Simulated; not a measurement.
# In2Fe2O6, r2SCAN: a self-consistent calculation at fixed positions

Program: an electronic-structure code (development build), plane waves with its own PAW datasets. The cell matches entry 2009424 of the Crystallography Open Database, at 1.000 times its volume per atom.

## Input

Lengths are in Å, energies in eV and positions fractional. Keys for the starting density, mixing and convergence are left out.

```yaml
crystal:
  lattice:
    - [3.327172, 0.0, 0.0]
    - [-1.663586, 2.881419, 0.0]
    - [0.0, 0.0, 12.175628]
  atoms:
    - { symbol: In, position: [0.0, 0.0, 0.0] }
    - { symbol: In, position: [0.0, 0.0, 0.5] }
    - { symbol: Fe, position: [0.66667, 0.33333, 0.25] }
    - { symbol: Fe, position: [0.33333, 0.66667, 0.75] }
    - { symbol: O, position: [0.66667, 0.33333, 0.085] }
    - { symbol: O, position: [0.33333, 0.66667, 0.585] }
    - { symbol: O, position: [0.66667, 0.33333, 0.415] }
    - { symbol: O, position: [0.33333, 0.66667, 0.915] }
    - { symbol: O, position: [0.0, 0.0, 0.25] }
    - { symbol: O, position: [0.0, 0.0, 0.75] }
kpoints:
  mp_grid: { grid: [6, 6, 2], shift: [0.0, 0.0, 0.5] }
magnetization:
  spin_polarized: false
scf:
  occupations: { method: fermi_dirac }
  lower_state_search: "off"
hamiltonian:
  pseudopotentials: { kind: paw }
  xc: r2scan
basis:
  ecutwfc: 500
```

## Result

- Free energy: -23604.4734 eV per cell, -2360.4473 eV per atom (its zero depends on the PAW datasets)
- Energy extrapolated to zero smearing: -23604.2939 eV per cell
- Valence electrons: 94
- k-points at the start of the run: 7
- Spin: not polarised

Electrons near each atom are the smooth valence density's integral over a sphere (radii in Å: In 1.40, Fe 1.40, O 0.95). The spheres may overlap, only waves up to 11 Å⁻¹ are summed, and the values aren't ionic charges.

| Atom | Electrons |
|---|---|
| In 1 | 11.60 |
| In 2 | 11.60 |
| Fe 3 | 16.14 |
| Fe 4 | 16.14 |
| O 5 | 5.73 |
| O 6 | 5.73 |
| O 7 | 5.73 |
| O 8 | 5.73 |
| O 9 | 5.67 |
| O 10 | 5.67 |

Long-wave Fourier components of the smooth valence density, as its integral over the cell times exp(-iG·r), in electrons:

| h k l | d, Å | Re | Im |
|---|---|---|---|
| 0 0 2 | 6.088 | -7.11 | 0.00 |
| 0 0 4 | 3.044 | 37.0 | 0.00 |
| 1 0 0 | 2.881 | 3.41 | 0.00 |
| 1 -1 0 | 2.881 | 3.41 | 0.00 |
| 0 1 0 | 2.881 | 3.41 | 0.00 |
| 1 0 1 | 2.804 | 26.5 | 0.00 |
| 1 0 -1 | 2.804 | -26.5 | 0.00 |
| 1 -1 1 | 2.804 | -26.5 | 0.00 |
| 1 -1 -1 | 2.804 | 26.5 | 0.00 |
| 0 1 1 | 2.804 | -26.5 | 0.00 |
| 0 1 -1 | 2.804 | 26.5 | 0.00 |
| 1 0 2 | 2.604 | 11.6 | 0.00 |
| 1 0 -2 | 2.604 | 11.6 | 0.00 |
| 1 -1 2 | 2.604 | 11.6 | 0.00 |

This state isn't known to be the ground state.
